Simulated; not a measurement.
# In6Ir2, BLYP with spin-orbit coupling: a self-consistent calculation at fixed positions

Program: an electronic-structure code (development build), plane waves with its own PAW datasets. The cell is a known structure type with other elements put in, at an estimated volume. It was generated, and needn't be a real material.

## Input

Lengths are in Å, energies in eV and positions fractional. Keys for the starting density, mixing and convergence are left out.

```yaml
crystal:
  lattice:
    - [5.066883, 0.0, 0.0]
    - [-2.533442, 4.388054, 0.0]
    - [0.0, 0.0, 7.711538]
  atoms:
    - { symbol: In, position: [0.818, 0.182, 0.083] }
    - { symbol: In, position: [0.636, 0.818, 0.583] }
    - { symbol: In, position: [0.818, 0.636, 0.083] }
    - { symbol: In, position: [0.182, 0.818, 0.583] }
    - { symbol: In, position: [0.364, 0.182, 0.083] }
    - { symbol: In, position: [0.182, 0.364, 0.583] }
    - { symbol: Ir, position: [0.3333, 0.6667, 0.25], spin: 1, spin_axis: [0.0, 0.0, 1.0] }
    - { symbol: Ir, position: [0.6666, 0.3333, 0.75], spin: 1, spin_axis: [0.0, 0.0, 1.0] }
kpoints:
  mp_grid: { grid: [4, 4, 3], shift: [0.0, 0.0, 0.5] }
magnetization:
  noncollinear: true
  spin_orbit: true
scf:
  occupations: { method: gaussian, width: 0.0261 }
hamiltonian:
  pseudopotentials: { kind: paw_fr }
  xc: blyp
basis:
  ecutwfc: 420
```

## Result

- Free energy: -57669.1392 eV per cell, -7208.6424 eV per atom (its zero depends on the PAW datasets)
- Energy extrapolated to zero smearing: -57669.1380 eV per cell
- Valence electrons: 112
- k-points at the start of the run: 26
- Spin: spinor wavefunctions, with every site's spin moment under 0.01 μB

Electrons near each atom are the smooth valence density's integral over a sphere (radii in Å: In 1.40, Ir 1.40). The spheres may overlap, only waves up to 11 Å⁻¹ are summed, and the values aren't ionic charges.

| Atom | Electrons |
|---|---|
| In 1 | 12.08 |
| In 2 | 12.08 |
| In 3 | 12.08 |
| In 4 | 12.08 |
| In 5 | 12.08 |
| In 6 | 12.08 |
| Ir 7 | 15.93 |
| Ir 8 | 15.93 |

Long-wave Fourier components of the smooth valence density, as the integral over the cell of the density times exp(-iG·r), in electrons:

| h k l | d, Å | Re | Im |
|---|---|---|---|
| 0 1 0 | 4.388 | -9.86 | 0.00 |
| 1 0 0 | 4.388 | -9.87 | 0.00 |
| 1 -1 0 | 4.388 | -9.87 | 0.00 |
| 0 0 2 | 3.856 | 3.00 | -47.1 |
| 0 1 1 | 3.814 | 11.4 | -16.7 |
| 0 1 -1 | 3.814 | -11.4 | -16.7 |
| 1 0 1 | 3.814 | -11.4 | 16.7 |
| 1 0 -1 | 3.814 | 11.4 | 16.7 |
| 1 -1 1 | 3.814 | 11.4 | -16.7 |
| 1 -1 -1 | 3.814 | -11.4 | -16.7 |
| 0 1 2 | 2.896 | 10.8 | -2.17 |
| 0 1 -2 | 2.896 | 10.8 | 2.17 |
| 1 0 2 | 2.896 | 10.8 | -2.17 |
| 1 0 -2 | 2.896 | 10.8 | 2.18 |

This state isn't known to be the ground state.
